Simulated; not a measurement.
# Cu2Ga2S4, a composed functional: a self-consistent calculation at fixed positions

Program: an electronic-structure code (development build), plane waves with its own PAW datasets. The cell is disordered. It was generated, and needn't be a real material.

## Input

Lengths are in Å, energies in eV and positions fractional. Keys for the starting density, mixing and convergence are left out.

```yaml
crystal:
  lattice:
    - [5.404067, 0.864094, 0.606057]
    - [0.505659, 5.330636, 0.008126]
    - [-0.636524, 0.496319, 5.397611]
  atoms:
    - { symbol: Cu, position: [0.460743, 0.591209, 0.616447] }
    - { symbol: Cu, position: [0.379685, 0.895754, 0.057656] }
    - { symbol: Ga, position: [0.906755, 0.199172, 0.524721] }
    - { symbol: Ga, position: [0.895564, 0.708887, 0.329846] }
    - { symbol: S, position: [0.826088, 0.793213, 0.807174] }
    - { symbol: S, position: [0.740018, 0.185505, 0.065809] }
    - { symbol: S, position: [0.407149, 0.119024, 0.491114] }
    - { symbol: S, position: [0.189578, 0.433952, 0.999825] }
kpoints:
  mp_grid: { grid: [4, 4, 4], shift: [0.0, 0.5, 0.0] }
magnetization:
  spin_polarized: false
scf:
  occupations: { method: cold, width: 0.0129 }
  lower_state_search: "off"
hamiltonian:
  pseudopotentials: { kind: paw }
  xc: { exchange: rpbe, correlation: lyp }
basis:
  ecutwfc: 420
```

## Result

- Free energy: -24462.2253 eV per cell, -3057.7782 eV per atom (its zero depends on the PAW datasets)
- Energy extrapolated to zero smearing: -24462.2254 eV per cell
- Valence electrons: 88
- k-points at the start of the run: 32
- Spin: not polarised

Electrons near each atom are the smooth valence density's integral over a sphere (radii in Å: Cu 1.40, Ga 1.40, S 1.32). The spheres may overlap, only waves up to 11 Å⁻¹ are summed, and the values aren't ionic charges.

| Atom | Electrons |
|---|---|
| Cu 1 | 18.06 |
| Cu 2 | 18.02 |
| Ga 3 | 11.72 |
| Ga 4 | 11.74 |
| S 5 | 5.14 |
| S 6 | 5.11 |
| S 7 | 5.12 |
| S 8 | 5.04 |

Long-wave Fourier components of the smooth valence density, as the integral over the cell of the density times exp(-iG·r), in electrons:

| h k l | d, Å | Re | Im |
|---|---|---|---|
| 0 0 1 | 5.439 | -7.44 | -0.54 |
| 1 0 0 | 5.332 | -11.3 | -1.10 |
| 0 1 0 | 5.169 | 1.99 | 15.1 |
| 1 1 0 | 4.283 | 6.75 | -13.7 |
| 0 1 1 | 3.909 | 18.6 | -3.92 |
| 1 0 -1 | 3.831 | -8.45 | -2.63 |
| 1 0 1 | 3.785 | -5.15 | -22.9 |
| 0 1 -1 | 3.603 | 12.3 | 16.8 |
| 1 1 1 | 3.464 | -11.6 | 11.7 |
| 1 -1 0 | 3.321 | -4.11 | 10.5 |
| 1 1 -1 | 3.274 | -16.7 | -19.0 |
| 1 -1 -1 | 2.913 | -5.32 | -19.6 |
| 1 -1 1 | 2.762 | -35.0 | 2.73 |
| 0 0 2 | 2.720 | 19.5 | -18.4 |

This state isn't known to be the ground state.
